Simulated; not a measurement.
# Sn2Be2Cl3, a composed functional: a self-consistent calculation at fixed positions

Program: an electronic-structure code (development build), plane waves with its own PAW datasets. The cell is a known structure type with other elements put in, at an estimated volume. It was generated, and needn't be a real material.

## Input

Lengths are in Å, energies in eV and positions fractional. Keys for the starting density, mixing and convergence are left out.

```yaml
crystal:
  lattice:
    - [0.0, 0.0, 4.629726]
    - [4.181175, 0.0, 0.0]
    - [2.090587, 9.268349, -2.314863]
  atoms:
    - { symbol: Sn, position: [0.3584, 0.6416, 0.7168] }
    - { symbol: Sn, position: [0.6416, 0.3584, 0.2832] }
    - { symbol: Be, position: [0.4351, 0.0649, 0.8702] }
    - { symbol: Be, position: [0.5649, 0.9351, 0.1298] }
    - { symbol: Cl, position: [0.0, 0.5, 0.0] }
    - { symbol: Cl, position: [0.1832, 0.8168, 0.3664] }
    - { symbol: Cl, position: [0.8168, 0.1832, 0.6336] }
kpoints:
  mp_grid: { grid: [2, 3, 1], shift: [0, 0, 0] }
magnetization:
  spin_polarized: false
scf:
  occupations: { method: gaussian, width: 0.2582 }
hamiltonian:
  pseudopotentials: { kind: paw }
  xc: { preset: r2scan0, exx: 0.183 }
basis:
  ecutwfc: 500
```

## Result

The hybrid ran on the mesh above. Its free energy and density were then corrected to a 4×5×2 mesh, by adding the change that an r2SCAN run showed between the two meshes.

- Free energy: -15512.3431 eV per cell, -2216.0490 eV per atom (its zero depends on the PAW datasets)
- Valence electrons: 53
- k-points at the start of the run: 4
- Spin: not polarised

Electrons near each atom are the smooth valence density's integral over a sphere (radii in Å: Sn 1.40, Be 1.31, Cl 1.28). The spheres may overlap, only waves up to 11 Å⁻¹ are summed, and the values aren't ionic charges.

| Atom | Electrons |
|---|---|
| Sn 1 | 11.96 |
| Sn 2 | 11.96 |
| Be 3 | 1.41 |
| Be 4 | 1.41 |
| Cl 5 | 6.12 |
| Cl 6 | 6.14 |
| Cl 7 | 6.14 |

Long-wave Fourier components of the smooth valence density, as its integral over the cell times exp(-iG·r), in electrons:

| h k l | d, Å | Re | Im |
|---|---|---|---|
| 0 0 1 | 9.268 | -5.16 | 0.00 |
| 0 0 2 | 4.634 | -15.3 | 0.00 |
| 1 0 0 | 4.492 | -5.75 | 0.00 |
| 1 0 -1 | 4.492 | -5.76 | 0.00 |
| 0 1 0 | 4.079 | -11.7 | 0.00 |
| 0 1 1 | 4.079 | -11.7 | 0.00 |
| 1 0 1 | 3.705 | 12.3 | 0.00 |
| 1 0 -2 | 3.705 | 12.3 | 0.00 |
| 0 1 2 | 3.463 | 3.99 | 0.00 |
| 0 1 -1 | 3.463 | 3.99 | 0.00 |
| 1 1 0 | 3.103 | 19.2 | 0.00 |
| 1 -1 -1 | 3.103 | 19.2 | 0.00 |
| 0 0 3 | 3.089 | 18.5 | 0.00 |
| 1 -1 0 | 2.942 | -11.8 | 0.00 |

This state isn't known to be the ground state.
